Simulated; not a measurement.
# As2Na6, PBE: a self-consistent calculation at fixed positions

Program: an electronic-structure code (development build), plane waves with its own PAW datasets. The cell is strained, with displaced atoms. It was generated, and needn't be a real material.

## Input

Lengths are in Å, energies in eV and positions fractional. Keys for the starting density, mixing and convergence are left out.

```yaml
crystal:
  lattice:
    - [4.86579, -0.005493, 0.047716]
    - [-2.437652, 4.151555, 0.012901]
    - [0.083362, 0.074154, 8.187142]
  atoms:
    - { symbol: As, position: [0.353834, 0.690872, 0.247083] }
    - { symbol: As, position: [0.6911, 0.33438, 0.7426] }
    - { symbol: Na, position: [0.022056, 0.026545, 0.239912] }
    - { symbol: Na, position: [0.016239, 0.987392, 0.740979] }
    - { symbol: Na, position: [0.340991, 0.65773, 0.557431] }
    - { symbol: Na, position: [0.711267, 0.375799, 0.088253] }
    - { symbol: Na, position: [0.373999, 0.692939, 0.906444] }
    - { symbol: Na, position: [0.648821, 0.303361, 0.439733] }
kpoints:
  mp_grid: { grid: [4, 4, 3], shift: [0.0, 0.5, 0.0] }
magnetization:
  spin_polarized: false
scf:
  occupations: { method: fermi_dirac }
  lower_state_search: "off"
hamiltonian:
  pseudopotentials: { kind: paw }
  xc: pbe
basis:
  ecutwfc: 420
```

## Result

- Free energy: -18633.0766 eV per cell, -2329.1346 eV per atom (its zero depends on the PAW datasets)
- Energy extrapolated to zero smearing: -18633.0765 eV per cell
- Valence electrons: 84
- k-points at the start of the run: 24
- Spin: not polarised

Electrons near each atom are the smooth valence density's integral over a sphere (radii in Å: As 1.40, Na 1.40). The spheres may overlap, only waves up to 11 Å⁻¹ are summed, and the values aren't ionic charges.

| Atom | Electrons |
|---|---|
| As 1 | 14.15 |
| As 2 | 14.15 |
| Na 3 | 8.43 |
| Na 4 | 8.43 |
| Na 5 | 8.46 |
| Na 6 | 8.37 |
| Na 7 | 8.38 |
| Na 8 | 8.47 |

Long-wave Fourier components of the smooth valence density, as the integral over the cell of the density times exp(-iG·r), in electrons:

| h k l | d, Å | Re | Im |
|---|---|---|---|
| 0 0 1 | 8.185 | -1.89 | 0.08 |
| 1 -1 0 | 4.201 | -13.5 | 0.75 |
| 1 0 0 | 4.192 | -12.6 | 1.57 |
| 0 1 0 | 4.148 | -10.3 | 1.13 |
| 0 0 2 | 4.093 | -21.9 | -2.95 |
| 1 0 1 | 3.772 | -7.50 | 2.46 |
| 1 -1 1 | 3.750 | 10.2 | -0.31 |
| 0 1 1 | 3.727 | 7.63 | 1.73 |
| 1 -1 -1 | 3.725 | -7.91 | 0.79 |
| 1 0 -1 | 3.692 | 11.4 | 0.07 |
| 0 1 -1 | 3.674 | -8.17 | 3.29 |
| 1 0 2 | 2.968 | -8.31 | -3.24 |
| 1 -1 2 | 2.944 | -12.5 | -0.51 |
| 0 1 2 | 2.940 | -14.2 | 1.78 |

This state isn't known to be the ground state.
